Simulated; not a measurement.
# Li8Zn4Si4, PBE: a self-consistent calculation at fixed positions

Program: an electronic-structure code (development build), plane waves with its own PAW datasets. The cell is strained, with displaced atoms. It was generated, and needn't be a real material.

## Input

Lengths are in Å, energies in eV and positions fractional. Keys for the starting density, mixing and convergence are left out.

```yaml
crystal:
  lattice:
    - [4.329855, -0.019016, 0.133919]
    - [-2.181396, 3.681679, -0.080426]
    - [0.518647, -0.060222, 16.733512]
  atoms:
    - { symbol: Li, position: [0.324197, 0.662441, 0.039266] }
    - { symbol: Li, position: [0.66493, 0.338923, 0.956136] }
    - { symbol: Zn, position: [0.009374, 0.002133, 0.384291] }
    - { symbol: Zn, position: [0.003575, 0.00059, 0.614949] }
    - { symbol: Li, position: [0.336009, 0.673299, 0.542326] }
    - { symbol: Li, position: [0.669523, 0.333263, 0.457103] }
    - { symbol: Zn, position: [0.002917, 0.003253, 0.13361] }
    - { symbol: Zn, position: [0.990429, 0.9891, 0.866492] }
    - { symbol: Si, position: [0.330767, 0.672655, 0.871953] }
    - { symbol: Si, position: [0.659695, 0.321163, 0.126192] }
    - { symbol: Li, position: [0.321163, 0.66068, 0.706362] }
    - { symbol: Li, position: [0.670531, 0.330908, 0.291252] }
    - { symbol: Li, position: [0.334923, 0.66953, 0.209053] }
    - { symbol: Li, position: [0.674912, 0.33786, 0.791749] }
    - { symbol: Si, position: [0.352004, 0.668125, 0.373291] }
    - { symbol: Si, position: [0.673557, 0.334645, 0.625387] }
kpoints:
  mp_grid: { grid: [5, 5, 1], shift: [0.5, 0.5, 0.0] }
magnetization:
  spin_polarized: false
scf:
  occupations: { method: fermi_dirac }
  lower_state_search: "off"
hamiltonian:
  pseudopotentials: { kind: paw }
  xc: pbe
basis:
  ecutwfc: 420
```

## Result

- Free energy: -17461.3166 eV per cell, -1091.3323 eV per atom (its zero depends on the PAW datasets)
- Energy extrapolated to zero smearing: -17461.2959 eV per cell
- Valence electrons: 88
- k-points at the start of the run: 13
- Spin: not polarised

Electrons near each atom are the smooth valence density's integral over a sphere (radii in Å: Li 1.40, Zn 1.40, Si 1.40). The spheres may overlap, only waves up to 11 Å⁻¹ are summed, and the values aren't ionic charges.

| Atom | Electrons |
|---|---|
| Li 1 | 2.62 |
| Li 2 | 2.64 |
| Zn 3 | 11.34 |
| Zn 4 | 11.34 |
| Li 5 | 2.72 |
| Li 6 | 2.71 |
| Zn 7 | 11.34 |
| Zn 8 | 11.34 |
| Si 9 | 3.32 |
| Si 10 | 3.30 |
| Li 11 | 2.66 |
| Li 12 | 2.67 |
| Li 13 | 2.71 |
| Li 14 | 2.72 |
| Si 15 | 3.31 |
| Si 16 | 3.32 |

Long-wave Fourier components of the smooth valence density, as its integral over the cell times exp(-iG·r), in electrons:

| h k l | d, Å | Re | Im |
|---|---|---|---|
| 0 0 1 | 16.709 | -1.98 | 0.02 |
| 0 0 2 | 8.355 | 0.02 | 0.12 |
| 0 0 3 | 5.570 | -5.16 | 0.32 |
| 0 0 4 | 4.177 | -38.1 | -0.14 |
| 1 -1 0 | 3.740 | 25.2 | -0.62 |
| 1 0 0 | 3.712 | 25.6 | -0.29 |
| 1 -1 1 | 3.695 | -1.48 | -0.02 |
| 0 1 0 | 3.672 | 25.5 | 0.32 |
| 1 0 1 | 3.662 | -2.03 | 0.98 |
| 1 -1 -1 | 3.606 | -1.55 | 0.46 |
| 0 1 -1 | 3.592 | -0.75 | 0.65 |
| 1 0 -1 | 3.586 | -0.70 | 0.31 |
| 0 1 1 | 3.581 | -2.29 | 0.06 |
| 1 -1 2 | 3.488 | 2.11 | 0.07 |

This state isn't known to be the ground state.
